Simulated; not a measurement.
# Ba4Te4, a composed functional: a self-consistent calculation at fixed positions

Program: an electronic-structure code (development build), plane waves with its own PAW datasets. The cell is strained, with displaced atoms. It was generated, and needn't be a real material.

## Input

Lengths are in Å, energies in eV and positions fractional. Keys for the starting density, mixing and convergence are left out.

```yaml
crystal:
  lattice:
    - [-3.539251, -0.056421, 3.437466]
    - [3.477963, -6.927002, 3.48902]
    - [3.62916, 6.965357, 3.414534]
  atoms:
    - { symbol: Ba, position: [0.992278, 0.004303, 0.006605] }
    - { symbol: Ba, position: [0.946578, 0.47935, 0.464968] }
    - { symbol: Ba, position: [0.566128, 0.00278, 0.502603] }
    - { symbol: Ba, position: [0.45279, 0.531526, 0.043807] }
    - { symbol: Te, position: [0.010342, 0.168789, 0.764434] }
    - { symbol: Te, position: [0.000296, 0.818457, 0.299791] }
    - { symbol: Te, position: [0.495212, 0.253539, 0.235012] }
    - { symbol: Te, position: [0.545636, 0.745715, 0.727956] }
kpoints:
  mp_grid: { grid: [4, 3, 3], shift: [0.0, 0.5, 0.0] }
magnetization:
  spin_polarized: false
scf:
  occupations: { method: fermi_dirac }
  lower_state_search: "off"
hamiltonian:
  pseudopotentials: { kind: paw }
  xc:
    exchange: { pbe: { weight: 1.0, kappa: 0.722, mu: 0.1348 } }
    correlation: pbesol
basis:
  ecutwfc: 420
```

## Result

- Free energy: -51152.3188 eV per cell, -6394.0399 eV per atom (its zero depends on the PAW datasets)
- Energy extrapolated to zero smearing: -51152.3186 eV per cell
- Valence electrons: 104
- k-points at the start of the run: 19
- Spin: not polarised

Electrons near each atom are the smooth valence density's integral over a sphere (radii in Å: Ba 1.40, Te 1.40). The spheres may overlap, only waves up to 11 Å⁻¹ are summed, and the values aren't ionic charges.

| Atom | Electrons |
|---|---|
| Ba 1 | 7.44 |
| Ba 2 | 7.36 |
| Ba 3 | 7.46 |
| Ba 4 | 7.31 |
| Te 5 | 14.26 |
| Te 6 | 14.26 |
| Te 7 | 14.26 |
| Te 8 | 14.16 |

Long-wave Fourier components of the smooth valence density, as its integral over the cell times exp(-iG·r), in electrons:

| h k l | d, Å | Re | Im |
|---|---|---|---|
| 0 0 1 | 8.092 | -4.04 | -3.56 |
| 0 1 0 | 8.036 | 13.1 | 0.73 |
| 0 1 -1 | 6.945 | 2.48 | -11.0 |
| 0 1 1 | 4.952 | -3.98 | -1.81 |
| 1 0 0 | 4.931 | 0.98 | 5.57 |
| 1 0 -1 | 4.281 | 1.42 | -6.97 |
| 1 -1 0 | 4.222 | 15.9 | 2.59 |
| 0 1 -2 | 4.206 | -5.14 | -2.26 |
| 1 1 0 | 4.184 | 8.09 | 1.01 |
| 0 2 -1 | 4.183 | -17.9 | -5.68 |
| 1 0 1 | 4.143 | -4.67 | -4.67 |
| 1 1 -1 | 4.064 | -24.4 | 2.37 |
| 0 0 2 | 4.046 | -24.4 | 2.49 |
| 0 2 0 | 4.018 | -17.1 | -2.36 |

This state isn't known to be the ground state.
